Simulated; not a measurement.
# F12PdZnFeSn, a composed functional: a self-consistent calculation at fixed positions

Program: an electronic-structure code (development build), plane waves with its own PAW datasets. The cell is a stack of two films. It was generated, and needn't be a real material.

## Input

Lengths are in Å, energies in eV and positions fractional. Keys for the starting density, mixing and convergence are left out.

```yaml
crystal:
  lattice:
    - [8.000187, -0.271099, -0.108691]
    - [0.877743, -5.683893, 0.194131]
    - [-0.071595, -0.208475, 5.527965]
  atoms:
    - { symbol: F, position: [0.633642, 0.56817, 0.210817] }
    - { symbol: F, position: [0.285512, 0.58915, 0.205054] }
    - { symbol: F, position: [0.951257, 0.613538, 0.177235] }
    - { symbol: F, position: [0.513538, 0.117914, 0.112565] }
    - { symbol: F, position: [0.908958, 0.091771, 0.101328] }
    - { symbol: F, position: [0.23482, 0.081743, 0.088096] }
    - { symbol: Pd, position: [0.10315, 0.893368, 0.155156], spin: 1.0 }
    - { symbol: Zn, position: [0.363147, 0.247955, 0.319653] }
    - { symbol: F, position: [0.043157, 0.13104, 0.618628] }
    - { symbol: F, position: [0.742062, 0.041326, 0.892979] }
    - { symbol: F, position: [0.874926, 0.524998, 0.764537] }
    - { symbol: F, position: [0.185413, 0.399048, 0.863131] }
    - { symbol: F, position: [0.494894, 0.421075, 0.629918] }
    - { symbol: F, position: [0.391725, 0.929643, 0.730867] }
    - { symbol: Fe, position: [0.137662, 0.734018, 0.728983], spin: 4.0 }
    - { symbol: Sn, position: [0.612719, 0.734314, 0.714087] }
kpoints:
  mp_grid: { grid: [3, 3, 3], shift: [0.5, 0.0, 0.5] }
magnetization:
  spin_polarized: true
scf:
  occupations: { method: gaussian, width: 0.0693 }
hamiltonian:
  pseudopotentials: { kind: paw }
  xc:
    exchange: { pbe: { weight: 1.0, kappa: 1.003, mu: 0.1315 } }
    correlation: pbesol
basis:
  ecutwfc: 420
```

## Result

- Free energy: -30212.6647 eV per cell, -1888.2915 eV per atom (its zero depends on the PAW datasets)
- Energy extrapolated to zero smearing: -30212.6559 eV per cell
- Valence electrons: 144
- k-points at the start of the run: 14
- Spin: collinear
- Total spin moment of the cell: about 6.0 μB

Electrons near each atom are the smooth valence density's integral over a sphere (radii in Å: F 0.96, Pd 1.40, Zn 1.40, Fe 1.40, Sn 1.40). The spheres may overlap, only waves up to 11 Å⁻¹ are summed, and the values aren't ionic charges. The spin moments are the program's own, from other spheres that don't overlap.

| Atom | Electrons | Spin moment, μB |
|---|---|---|
| F 1 | 6.47 | 0.22 |
| F 2 | 6.67 | 0.03 |
| F 3 | 6.52 | 0.17 |
| F 4 | 6.66 | 0.06 |
| F 5 | 6.66 | 0.23 |
| F 6 | 6.87 | 0.09 |
| Pd 7 | 18.39 | 0.37 |
| Zn 8 | 11.48 | 0.01 |
| F 9 | 6.52 | 0.18 |
| F 10 | 6.48 | 0.22 |
| F 11 | 6.53 | 0.01 |
| F 12 | 6.57 | 0.27 |
| F 13 | 6.58 | 0.00 |
| F 14 | 6.68 | 0.01 |
| Fe 15 | 14.70 | 3.51 |
| Sn 16 | 11.93 | -0.01 |

Long-wave Fourier components of the smooth valence density, as its integral over the cell times exp(-iG·r), in electrons:

| h k l | d, Å | Re | Im |
|---|---|---|---|
| 1 0 0 | 7.861 | 7.84 | -24.4 |
| 0 1 0 | 5.639 | 8.19 | 13.7 |
| 0 0 1 | 5.515 | 22.0 | 3.71 |
| 1 1 0 | 5.053 | 6.71 | 5.08 |
| 1 0 -1 | 4.599 | 22.8 | 0.72 |
| 1 0 1 | 4.435 | 3.37 | -1.64 |
| 1 -1 0 | 4.222 | 9.39 | -19.6 |
| 0 1 1 | 4.099 | -0.68 | -5.51 |
| 2 0 0 | 3.930 | 5.65 | -18.0 |
| 1 1 1 | 3.807 | 10.2 | 0.10 |
| 0 1 -1 | 3.803 | 28.6 | 8.20 |
| 1 1 -1 | 3.650 | -8.15 | 13.0 |
| 2 1 0 | 3.552 | 32.2 | -5.93 |
| 1 -1 -1 | 3.484 | 11.6 | 13.3 |

This state isn't known to be the ground state.
